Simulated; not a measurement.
# Sr2I4, a composed functional: a self-consistent calculation at fixed positions

Program: an electronic-structure code (development build), plane waves with its own PAW datasets. The cell is a known structure type with other elements put in, at an estimated volume, with no exact symmetry. It was generated, and needn't be a real material.

## Input

Lengths are in Å, energies in eV and positions fractional. Keys for the starting density, mixing and convergence are left out.

```yaml
crystal:
  lattice:
    - [-3.14995383, 4.83154825, 4.83068848]
    - [6.12088469, 0.05355483, -0.1627898]
    - [3.23730686, 4.96434754, -4.90967984]
  atoms:
    - { symbol: Sr, position: [0.297951, 0.085547, 0.195798] }
    - { symbol: Sr, position: [0.703387, 0.941779, 0.781807] }
    - { symbol: I, position: [0.265542, 0.373405, 0.578153] }
    - { symbol: I, position: [0.856946, 0.251779, 0.256952] }
    - { symbol: I, position: [0.672831, 0.549082, 0.467916] }
    - { symbol: I, position: [0.108196, 0.698365, 0.742782] }
kpoints:
  mp_grid: { grid: [3, 4, 3], shift: [0.5, 0.5, 0.5] }
magnetization:
  spin_polarized: false
scf:
  occupations: { method: gaussian, width: 0.1808 }
  lower_state_search: "off"
hamiltonian:
  pseudopotentials: { kind: paw }
  xc: { exchange: b88, correlation: vwn5 }
basis:
  ecutwfc: 420
```

## Result

- Free energy: -37591.0880 eV per cell, -6265.1813 eV per atom (its zero depends on the PAW datasets)
- Energy extrapolated to zero smearing: -37591.0687 eV per cell
- Valence electrons: 88
- k-points at the start of the run: 18
- Spin: not polarised

Electrons near each atom are the smooth valence density's integral over a sphere (radii in Å: Sr 1.40, I 1.40). The spheres may overlap, only waves up to 11 Å⁻¹ are summed, and the values aren't ionic charges.

| Atom | Electrons |
|---|---|
| Sr 1 | 7.84 |
| Sr 2 | 7.87 |
| I 3 | 15.17 |
| I 4 | 15.12 |
| I 5 | 15.18 |
| I 6 | 15.12 |

Long-wave Fourier components of the smooth valence density, as its integral over the cell times exp(-iG·r), in electrons:

| h k l | d, Å | Re | Im |
|---|---|---|---|
| 0 0 1 | 6.897 | -25.8 | 4.52 |
| 1 0 0 | 6.791 | 8.25 | 0.72 |
| 1 -1 -1 | 5.283 | -14.7 | -0.38 |
| 0 1 1 | 5.226 | -2.38 | -1.53 |
| 1 -1 0 | 5.147 | -0.04 | 0.22 |
| 0 1 0 | 5.029 | -15.4 | -7.59 |
| 1 0 1 | 4.897 | 21.6 | 1.98 |
| 1 0 -1 | 4.783 | -10.3 | -3.60 |
| 0 1 2 | 3.634 | -28.6 | 1.38 |
| 1 -1 -2 | 3.628 | 27.7 | -0.46 |
| 2 -1 -1 | 3.571 | -15.1 | -4.40 |
| 2 -1 0 | 3.550 | -23.7 | -0.85 |
| 1 1 1 | 3.519 | -30.1 | -5.43 |
| 1 -1 1 | 3.498 | -16.6 | 2.00 |

This state isn't known to be the ground state.
